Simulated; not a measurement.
# Cs4P2As4, a composed functional: a self-consistent calculation at fixed positions

Program: an electronic-structure code (development build), plane waves with its own PAW datasets. The cell is a known structure type with other elements put in, then strained and with its atoms displaced. It was generated, and needn't be a real material.

## Input

Lengths are in Å, energies in eV and positions fractional. Keys for the starting density, mixing and convergence are left out.

```yaml
crystal:
  lattice:
    - [0.000772, -0.005598, 6.950938]
    - [7.34436, -3.89402, 3.479395]
    - [7.324904, 3.858607, -3.477768]
  atoms:
    - { symbol: Cs, position: [0.282336, 0.006451, 0.64724] }
    - { symbol: Cs, position: [0.659468, 0.018733, 0.300669] }
    - { symbol: Cs, position: [0.148264, 0.713957, 0.007721] }
    - { symbol: Cs, position: [0.811658, 0.300749, 0.9821] }
    - { symbol: P, position: [0.275919, 0.472239, 0.503547] }
    - { symbol: P, position: [0.824713, 0.449857, 0.534782] }
    - { symbol: As, position: [0.320151, 0.771959, 0.427619] }
    - { symbol: As, position: [0.720267, 0.17261, 0.571605] }
    - { symbol: As, position: [0.155865, 0.402847, 0.719939] }
    - { symbol: As, position: [0.842921, 0.602802, 0.254618] }
kpoints:
  mp_grid: { grid: [4, 3, 3], shift: [0.5, 0.5, 0.0] }
magnetization:
  spin_polarized: false
scf:
  occupations: { method: fermi_dirac }
  lower_state_search: "off"
hamiltonian:
  pseudopotentials: { kind: paw }
  xc: { exchange: rpbe, correlation: lyp }
basis:
  ecutwfc: 420
```

## Result

- Free energy: -43671.5603 eV per cell, -4367.1560 eV per atom (its zero depends on the PAW datasets)
- Energy extrapolated to zero smearing: -43671.4816 eV per cell
- Valence electrons: 106
- k-points at the start of the run: 18
- Spin: not polarised

Electrons near each atom are the smooth valence density's integral over a sphere (radii in Å: Cs 1.40, P 1.39, As 1.40). The spheres may overlap, only waves up to 11 Å⁻¹ are summed, and the values aren't ionic charges.

| Atom | Electrons |
|---|---|
| Cs 1 | 6.72 |
| Cs 2 | 6.72 |
| Cs 3 | 6.69 |
| Cs 4 | 6.68 |
| P 5 | 4.33 |
| P 6 | 4.70 |
| As 7 | 13.83 |
| As 8 | 13.89 |
| As 9 | 14.44 |
| As 10 | 13.99 |

Long-wave Fourier components of the smooth valence density, as its integral over the cell times exp(-iG·r), in electrons:

| h k l | d, Å | Re | Im |
|---|---|---|---|
| 0 1 1 | 7.335 | 21.1 | 2.36 |
| 0 1 0 | 6.864 | -11.6 | -1.00 |
| 0 0 1 | 6.837 | -28.7 | 0.05 |
| 1 1 0 | 6.282 | 0.90 | 1.72 |
| 1 0 -1 | 6.281 | -6.90 | 0.00 |
| 1 1 -1 | 5.178 | -1.33 | -0.77 |
| 1 0 0 | 5.170 | 8.73 | 0.71 |
| 1 2 0 | 4.237 | 31.0 | 3.36 |
| 1 -1 -1 | 4.232 | 30.1 | -10.2 |
| 1 0 -2 | 4.223 | -15.8 | 3.36 |
| 1 1 1 | 4.219 | -11.9 | 1.71 |
| 0 2 1 | 4.144 | -19.9 | 5.60 |
| 0 1 2 | 4.126 | -9.10 | -1.47 |
| 1 2 1 | 4.000 | -18.8 | -1.68 |

This state isn't known to be the ground state.
